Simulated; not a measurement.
# SnCl6Tl2, r2SCAN: a self-consistent calculation at fixed positions

Program: an electronic-structure code (development build), plane waves with its own PAW datasets. The cell is a crystal's, with a point defect. It was generated, and needn't be a real material.

## Input

Lengths are in Å, energies in eV and positions fractional. Keys for the starting density, mixing and convergence are left out.

```yaml
crystal:
  lattice:
    - [0.047751, 5.029343, 4.982195]
    - [5.020122, 0.021023, 5.008923]
    - [5.026333, 5.062281, 0.014813]
  atoms:
    - { symbol: Sn, position: [0.020546, 0.967779, 0.994957] }
    - { symbol: Cl, position: [0.242622, 0.222601, 0.277476] }
    - { symbol: Tl, position: [0.748665, 0.736164, 0.751596] }
    - { symbol: Tl, position: [0.753666, 0.231288, 0.262677] }
    - { symbol: Cl, position: [0.23289, 0.760421, 0.201642] }
    - { symbol: Cl, position: [0.222101, 0.760959, 0.793884] }
    - { symbol: Cl, position: [0.748322, 0.240335, 0.75107] }
    - { symbol: Cl, position: [0.247075, 0.24335, 0.764146] }
    - { symbol: Cl, position: [0.711907, 0.751831, 0.256638] }
kpoints:
  mp_grid: { grid: [3, 3, 3], shift: [0.0, 0.5, 0.0] }
magnetization:
  spin_polarized: false
scf:
  occupations: { method: fermi_dirac }
  lower_state_search: "off"
hamiltonian:
  pseudopotentials: { kind: paw }
  xc: r2scan
basis:
  ecutwfc: 500
```

## Result

- Free energy: -35461.9174 eV per cell, -3940.2130 eV per atom (its zero depends on the PAW datasets)
- Energy extrapolated to zero smearing: -35461.8590 eV per cell
- Valence electrons: 82
- k-points at the start of the run: 14
- Spin: not polarised

Electrons near each atom are the smooth valence density's integral over a sphere (radii in Å: Sn 1.40, Cl 1.28, Tl 1.40). The spheres may overlap, only waves up to 11 Å⁻¹ are summed, and the values aren't ionic charges.

| Atom | Electrons |
|---|---|
| Sn 1 | 12.85 |
| Cl 2 | 6.09 |
| Tl 3 | 11.07 |
| Tl 4 | 11.15 |
| Cl 5 | 6.41 |
| Cl 6 | 6.49 |
| Cl 7 | 6.15 |
| Cl 8 | 6.19 |
| Cl 9 | 6.15 |

Long-wave Fourier components of the smooth valence density, as its integral over the cell times exp(-iG·r), in electrons:

| h k l | d, Å | Re | Im |
|---|---|---|---|
| 1 1 1 | 5.814 | 13.6 | -7.53 |
| 0 0 1 | 5.791 | 13.5 | 0.37 |
| 0 1 0 | 5.782 | 14.2 | 2.17 |
| 1 0 0 | 5.741 | 12.2 | 7.53 |
| 1 0 1 | 5.035 | 11.0 | -3.47 |
| 0 1 1 | 4.999 | 1.97 | 4.24 |
| 1 1 0 | 4.988 | 10.7 | -0.82 |
| 1 1 2 | 3.567 | 10.3 | 0.91 |
| 0 1 -1 | 3.548 | 16.3 | 6.81 |
| 1 2 1 | 3.546 | 8.48 | 5.84 |
| 2 1 1 | 3.539 | 17.3 | -3.06 |
| 1 -1 0 | 3.529 | 8.66 | -3.63 |
| 1 0 -1 | 3.516 | 9.37 | -5.02 |
| 2 1 2 | 3.041 | 3.75 | -1.35 |

This state isn't known to be the ground state.
